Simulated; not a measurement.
# MnNi, PBE: a self-consistent calculation at fixed positions

Program: an electronic-structure code (development build), plane waves with its own PAW datasets. The cell is a known structure type with other elements put in, at an estimated volume, with no exact symmetry. It was generated, and needn't be a real material.

## Input

Lengths are in Å, energies in eV and positions fractional. Keys for the starting density, mixing and convergence are left out.

```yaml
crystal:
  lattice:
    - [2.60363476, 0.07372431, 0.02744372]
    - [-1.34343201, 2.29533655, 0.0133338]
    - [-0.05007817, 0.11533901, 4.11072504]
  atoms:
    - { symbol: Mn, position: [0.354279861, 0.680856192, 0.250219479], spin: 2.87, spin_axis: [0.0, 0.0, 1.0] }
    - { symbol: Ni, position: [0.697111208, 0.341736215, 0.755552447], spin: 1.27, spin_axis: [0.86603, 0.0, 0.5] }
kpoints:
  mp_grid: { grid: [8, 8, 5], shift: [0.5, 0.5, 0.0] }
magnetization:
  noncollinear: true
  spin_orbit: false
scf:
  occupations: { method: fermi_dirac }
hamiltonian:
  pseudopotentials: { kind: paw }
  xc: pbe
basis:
  ecutwfc: 420
```

## Result

The moments were held by a constraint that the input above leaves out: spin_locking {"lock_directions": true}.

- Free energy: -9738.1547 eV per cell, -4869.0773 eV per atom (its zero depends on the PAW datasets)
- Energy extrapolated to zero smearing: -9738.0897 eV per cell
- Valence electrons: 33
- k-points at the start of the run: 160
- Spin: spinor wavefunctions
- Total spin moment of the cell: about (0.4, 0.0, 3.3) μB

Electrons near each atom are the smooth valence density's integral over a sphere (radii in Å: Mn 1.40, Ni 1.38). The spheres may overlap, only waves up to 11 Å⁻¹ are summed, and the values aren't ionic charges. The spin moments are the program's own, under a smooth weight round each atom that overlaps its neighbours', so an atom can show some of a neighbour's spin and they needn't add up to the total.

| Atom | Electrons | Spin moment (x, y, z), μB |
|---|---|---|
| Mn 1 | 14.62 | 0.00, 0.00, 2.81 |
| Ni 2 | 17.75 | 0.39, 0.00, 0.29 |

Long-wave Fourier components of the smooth valence density, as the integral over the cell of the density times exp(-iG·r), in electrons:

| h k l | d, Å | Re | Im |
|---|---|---|---|
| 0 0 1 | 4.109 | 0.52 | 3.20 |
| 0 1 0 | 2.331 | -10.0 | -2.03 |
| 1 0 0 | 2.284 | -8.94 | 4.23 |
| 1 -1 0 | 2.264 | -11.0 | -1.63 |
| 0 1 1 | 2.063 | 15.8 | -2.89 |
| 0 0 2 | 2.055 | -18.3 | 0.77 |
| 1 0 1 | 2.012 | -16.0 | 1.53 |
| 1 -1 -1 | 2.000 | -15.1 | 2.64 |
| 0 1 -1 | 1.994 | -15.7 | 2.20 |
| 1 0 -1 | 1.981 | 15.5 | -0.80 |
| 1 -1 1 | 1.966 | 14.4 | -3.20 |
| 0 1 2 | 1.573 | 7.34 | 1.49 |
| 1 0 2 | 1.542 | 5.45 | -3.49 |
| 1 -1 -2 | 1.537 | 7.04 | 1.87 |
